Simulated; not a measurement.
# As4Nd2Ni4, PBE +U: a self-consistent calculation at fixed positions

Program: an electronic-structure code (development build), plane waves with its own PAW datasets. The cell is disordered. It was generated, and needn't be a real material.

## Input

Lengths are in Å, energies in eV and positions fractional. Keys for the starting density, mixing and convergence are left out.

```yaml
crystal:
  lattice:
    - [6.048382, -0.03173, -0.225528]
    - [-0.159615, 4.940624, -0.026145]
    - [0.22347, -0.635235, 5.691931]
  atoms:
    - { symbol: As, position: [0.598584, 0.813384, 0.188237] }
    - { symbol: As, position: [0.218176, 0.828158, 0.453616] }
    - { symbol: As, position: [0.702979, 0.819595, 0.759327] }
    - { symbol: As, position: [0.358424, 0.097246, 0.762512] }
    - { symbol: Nd, position: [0.512426, 0.403575, 0.44632] }
    - { symbol: Nd, position: [0.094942, 0.50789, 0.988853] }
    - { symbol: Ni, position: [0.924401, 0.025711, 0.159905] }
    - { symbol: Ni, position: [0.2913, 0.030842, 0.122053] }
    - { symbol: Ni, position: [0.975884, 0.185997, 0.561946] }
    - { symbol: Ni, position: [0.661516, 0.273989, 0.982303] }
kpoints:
  mp_grid: { grid: [3, 4, 3], shift: [0.5, 0.0, 0.5] }
magnetization:
  spin_polarized: false
scf:
  occupations: { method: methfessel_paxton, width: 0.0653 }
hamiltonian:
  pseudopotentials: { kind: paw }
  xc: pbe
  hubbard:
    projectors: all-electron-ortho-atomic
    sites:
      - { species: Nd, l: f, u_eff: 6.85 }
      - { species: Ni, l: d, u_eff: 3.34 }
basis:
  ecutwfc: 420
```

## Result

- Free energy: -57430.2622 eV per cell, -5743.0262 eV per atom (its zero depends on the PAW datasets)
- Energy extrapolated to zero smearing: -57430.2627 eV per cell
- Valence electrons: 160
- k-points at the start of the run: 19
- Spin: not polarised

Electrons near each atom are the smooth valence density's integral over a sphere (radii in Å: As 1.40, Nd 1.40, Ni 1.38). The spheres may overlap, only waves up to 11 Å⁻¹ are summed, and the values aren't ionic charges.

| Atom | Electrons |
|---|---|
| As 1 | 14.47 |
| As 2 | 14.47 |
| As 3 | 14.12 |
| As 4 | 14.80 |
| Nd 5 | 11.87 |
| Nd 6 | 11.69 |
| Ni 7 | 18.06 |
| Ni 8 | 18.51 |
| Ni 9 | 17.60 |
| Ni 10 | 17.87 |

Eigenvalues of the Hubbard occupation matrices (for one spin):

- Nd 5 4f: 0.00 0.00 0.00 0.01 0.01 0.76 0.97
- Nd 6 4f: 0.00 0.00 0.01 0.01 0.01 0.76 0.98
- Ni 7 3d: 0.82 0.88 0.93 0.93 0.95
- Ni 8 3d: 0.80 0.91 0.92 0.93 0.95
- Ni 9 3d: 0.83 0.89 0.92 0.94 0.95
- Ni 10 3d: 0.85 0.88 0.93 0.93 0.94

Long-wave Fourier components of the smooth valence density, as its integral over the cell times exp(-iG·r), in electrons:

| h k l | d, Å | Re | Im |
|---|---|---|---|
| 1 0 0 | 6.048 | -4.17 | -0.17 |
| 0 0 1 | 5.692 | 16.7 | -9.94 |
| 0 1 0 | 4.906 | 43.6 | -14.8 |
| 1 0 -1 | 4.149 | -3.12 | 14.9 |
| 1 0 1 | 4.141 | -13.5 | 8.80 |
| 0 1 -1 | 3.952 | -3.64 | 4.59 |
| 1 -1 0 | 3.881 | 4.29 | -2.16 |
| 1 1 0 | 3.742 | 8.92 | -17.2 |
| 0 1 1 | 3.518 | 16.4 | -16.5 |
| 1 -1 1 | 3.353 | -8.89 | -13.4 |
| 1 1 -1 | 3.266 | -12.5 | 31.9 |
| 1 -1 -1 | 3.078 | -12.7 | -6.04 |
| 2 0 0 | 3.024 | -4.27 | -6.66 |
| 1 1 1 | 3.005 | -20.6 | -8.52 |

This state isn't known to be the ground state.
